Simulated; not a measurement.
# Ca3Se8, r2SCAN: a self-consistent calculation at fixed positions

Program: an electronic-structure code (development build), plane waves with its own PAW datasets. The cell is a known structure type with other elements put in, then strained and with its atoms displaced. It was generated, and needn't be a real material.

## Input

Lengths are in Å, energies in eV and positions fractional. Keys for the starting density, mixing and convergence are left out.

```yaml
crystal:
  lattice:
    - [6.387686, -0.006686, 0.006718]
    - [-0.088063, 6.384432, 0.001703]
    - [-0.074574, -0.080517, 6.383175]
  atoms:
    - { symbol: Ca, position: [0.999861, 0.496346, 0.490147] }
    - { symbol: Ca, position: [0.526035, 0.047064, 0.545473] }
    - { symbol: Ca, position: [0.518165, 0.555772, 0.005458] }
    - { symbol: Se, position: [0.341549, 0.387298, 0.444824] }
    - { symbol: Se, position: [0.576611, 0.590676, 0.65159] }
    - { symbol: Se, position: [0.928332, 0.059599, 0.613475] }
    - { symbol: Se, position: [0.611323, 0.900589, 0.108443] }
    - { symbol: Se, position: [0.123759, 0.71014, 0.847498] }
    - { symbol: Se, position: [0.113078, 0.908899, 0.397962] }
    - { symbol: Se, position: [0.368778, 0.096413, 0.891205] }
    - { symbol: Se, position: [0.87066, 0.382428, 0.173077] }
kpoints:
  mp_grid: { grid: [3, 3, 3], shift: [0.5, 0.5, 0.0] }
magnetization:
  spin_polarized: false
scf:
  occupations: { method: fermi_dirac, width: 0.0182 }
  lower_state_search: "off"
hamiltonian:
  pseudopotentials: { kind: paw }
  xc: r2scan
basis:
  ecutwfc: 500
```

## Result

- Free energy: -49292.4882 eV per cell, -4481.1353 eV per atom (its zero depends on the PAW datasets)
- Energy extrapolated to zero smearing: -49292.4861 eV per cell
- Valence electrons: 158
- k-points at the start of the run: 14
- Spin: not polarised

Electrons near each atom are the smooth valence density's integral over a sphere (radii in Å: Ca 1.40, Se 1.40). The spheres may overlap, only waves up to 11 Å⁻¹ are summed, and the values aren't ionic charges.

| Atom | Electrons |
|---|---|
| Ca 1 | 9.07 |
| Ca 2 | 8.80 |
| Ca 3 | 8.96 |
| Se 4 | 15.30 |
| Se 5 | 15.27 |
| Se 6 | 15.39 |
| Se 7 | 15.12 |
| Se 8 | 14.81 |
| Se 9 | 15.35 |
| Se 10 | 15.02 |
| Se 11 | 15.08 |

Long-wave Fourier components of the smooth valence density, as its integral over the cell times exp(-iG·r), in electrons:

| h k l | d, Å | Re | Im |
|---|---|---|---|
| 1 0 0 | 6.387 | -5.57 | -7.12 |
| 0 1 0 | 6.384 | 3.36 | 5.66 |
| 0 0 1 | 6.383 | -15.1 | 8.16 |
| 1 -1 0 | 4.549 | 1.41 | -5.15 |
| 0 1 -1 | 4.542 | 11.3 | 5.51 |
| 1 0 -1 | 4.539 | -26.0 | 14.8 |
| 1 0 1 | 4.491 | -6.63 | 0.16 |
| 0 1 1 | 4.486 | -7.67 | 14.6 |
| 1 1 0 | 4.482 | 3.87 | -3.21 |
| 1 -1 1 | 3.707 | -16.0 | 7.66 |
| 1 -1 -1 | 3.703 | -30.3 | -14.0 |
| 1 1 -1 | 3.696 | -10.8 | -21.5 |
| 1 1 1 | 3.640 | -24.7 | -1.08 |
| 2 0 0 | 3.193 | 28.6 | -4.32 |

This state isn't known to be the ground state.
